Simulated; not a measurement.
# Sr3Ni2Br2O5, r2SCAN: a self-consistent calculation at fixed positions

Program: an electronic-structure code (development build), plane waves with its own PAW datasets. The cell is a slab in vacuum. It was generated, and needn't be a real material.

## Input

Lengths are in Å, energies in eV and positions fractional. Keys for the starting density, mixing and convergence are left out.

```yaml
crystal:
  lattice:
    - [3.856833, 0.0, 0.0]
    - [2.351171, 11.877485, 0.0]
    - [0.0, 0.0, 20.58765928]
  atoms:
    - { symbol: Sr, position: [0.525241, 0.025466, 0.5539921] }
    - { symbol: Sr, position: [0.305541, 0.352283, 0.52322491] }
    - { symbol: Sr, position: [0.638455, 0.746401, 0.58713131] }
    - { symbol: Ni, position: [0.063072, 0.871086, 0.47052284] }
    - { symbol: Ni, position: [0.904993, 0.177264, 0.44619074] }
    - { symbol: Br, position: [0.168256, 0.607053, 0.49655086] }
    - { symbol: Br, position: [0.816445, 0.419247, 0.41286869] }
    - { symbol: O, position: [0.986515, 0.002813, 0.4566954] }
    - { symbol: O, position: [0.102435, 0.874821, 0.56315595] }
    - { symbol: O, position: [0.56408, 0.837088, 0.47785587] }
    - { symbol: O, position: [0.921173, 0.206763, 0.52847277] }
    - { symbol: O, position: [0.371186, 0.192364, 0.4456211] }
kpoints:
  mp_grid: { grid: [5, 2, 1], shift: [0.0, 0.5, 0.0] }
magnetization:
  spin_polarized: false
scf:
  occupations: { method: fermi_dirac }
  lower_state_search: "off"
hamiltonian:
  pseudopotentials: { kind: paw }
  xc: r2scan
efield:
  axis: 3
  dipole_correction: true
basis:
  ecutwfc: 500
```

## Result

- Free energy: -30787.0188 eV per cell, -2565.5849 eV per atom (its zero depends on the PAW datasets)
- Energy extrapolated to zero smearing: -30786.8952 eV per cell
- Valence electrons: 110
- k-points at the start of the run: 5
- Spin: not polarised

Electrons near each atom are the smooth valence density's integral over a sphere (radii in Å: Sr 1.40, Ni 1.38, Br 1.40, O 0.95). The spheres may overlap, only waves up to 11 Å⁻¹ are summed, and the values aren't ionic charges.

| Atom | Electrons |
|---|---|
| Sr 1 | 7.99 |
| Sr 2 | 8.07 |
| Sr 3 | 8.07 |
| Ni 4 | 18.72 |
| Ni 5 | 18.12 |
| Br 6 | 6.10 |
| Br 7 | 6.05 |
| O 8 | 5.75 |
| O 9 | 5.65 |
| O 10 | 5.59 |
| O 11 | 5.68 |
| O 12 | 5.61 |

Long-wave Fourier components of the smooth valence density, as its integral over the cell times exp(-iG·r), in electrons:

| h k l | d, Å | Re | Im |
|---|---|---|---|
| 0 0 1 | 20.588 | -103 | -4.55 |
| 0 1 0 | 11.877 | 29.1 | -3.83 |
| 0 0 2 | 10.294 | 84.6 | 9.33 |
| 0 1 1 | 10.288 | -37.6 | 3.53 |
| 0 1 -1 | 10.288 | -18.6 | 4.12 |
| 0 1 2 | 7.779 | 40.5 | -1.74 |
| 0 1 -2 | 7.779 | 9.34 | -5.31 |
| 0 0 3 | 6.863 | -59.6 | -14.0 |
| 0 1 3 | 5.942 | -36.1 | -2.49 |
| 0 1 -3 | 5.942 | -3.09 | 7.35 |
| 0 2 0 | 5.939 | -15.2 | 11.2 |
| 0 2 1 | 5.706 | 12.9 | -11.4 |
| 0 2 -1 | 5.706 | 15.5 | -10.1 |
| 0 0 4 | 5.147 | 33.8 | 17.8 |

This state isn't known to be the ground state.
